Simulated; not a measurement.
# Pt2Ce2, a composed functional: a self-consistent calculation at fixed positions

Program: an electronic-structure code (development build), plane waves with its own PAW datasets. The cell is a known structure type with other elements put in, at an estimated volume. It was generated, and needn't be a real material.

## Input

Lengths are in Å, energies in eV and positions fractional. Keys for the starting density, mixing and convergence are left out.

```yaml
crystal:
  lattice:
    - [3.895727, 0.0, 0.0]
    - [-1.947863, 3.3738, 0.0]
    - [-1.947863, 1.1246, 6.546945]
  atoms:
    - { symbol: Pt, position: [0.37, 0.63, 0.11] }
    - { symbol: Pt, position: [0.63, 0.37, 0.89] }
    - { symbol: Ce, position: [0.098, 0.902, 0.294] }
    - { symbol: Ce, position: [0.902, 0.098, 0.706] }
kpoints:
  mp_grid: { grid: [3, 3, 2], shift: [0, 0, 0] }
magnetization:
  spin_polarized: false
scf:
  occupations: { method: fermi_dirac, width: 0.0148 }
hamiltonian:
  pseudopotentials: { kind: paw }
  xc:
    exchange: pbe
    correlation: pbe
    exx: { coeff: 0.174, omega: 0.218 }
basis:
  ecutwfc: 420
```

## Result

The hybrid ran on the mesh above. Its free energy and density were then corrected to a 5×5×3 mesh, by adding the change that a PBE run showed between the two meshes.

- Free energy: -38204.2397 eV per cell, -9551.0599 eV per atom (its zero depends on the PAW datasets)
- Valence electrons: 60
- k-points at the start of the run: 8
- Spin: not polarised

Electrons near each atom are the smooth valence density's integral over a sphere (radii in Å: Pt 1.40, Ce 1.40). The spheres may overlap, only waves up to 11 Å⁻¹ are summed, and the values aren't ionic charges.

| Atom | Electrons |
|---|---|
| Pt 1 | 17.53 |
| Pt 2 | 17.53 |
| Ce 3 | 9.73 |
| Ce 4 | 9.73 |

Long-wave Fourier components of the smooth valence density, as its integral over the cell times exp(-iG·r), in electrons:

| h k l | d, Å | Re | Im |
|---|---|---|---|
| 0 0 1 | 6.547 | 19.5 | 0.00 |
| 0 1 0 | 3.325 | -7.61 | 0.00 |
| 1 0 0 | 3.325 | -7.61 | 0.00 |
| 1 -1 -1 | 3.325 | -7.64 | 0.00 |
| 0 0 2 | 3.273 | -4.85 | 0.00 |
| 0 1 1 | 3.191 | 1.94 | 0.00 |
| 1 0 -1 | 3.191 | 1.94 | 0.00 |
| 1 -1 0 | 3.191 | 1.96 | 0.00 |
| 0 1 -1 | 2.781 | -26.1 | 0.00 |
| 1 0 1 | 2.781 | -26.1 | 0.00 |
| 1 -1 -2 | 2.781 | -26.1 | 0.00 |
| 0 1 2 | 2.559 | 4.45 | 0.00 |
| 1 0 -2 | 2.559 | 4.45 | 0.00 |
| 1 -1 1 | 2.559 | 4.43 | 0.00 |

This state isn't known to be the ground state.
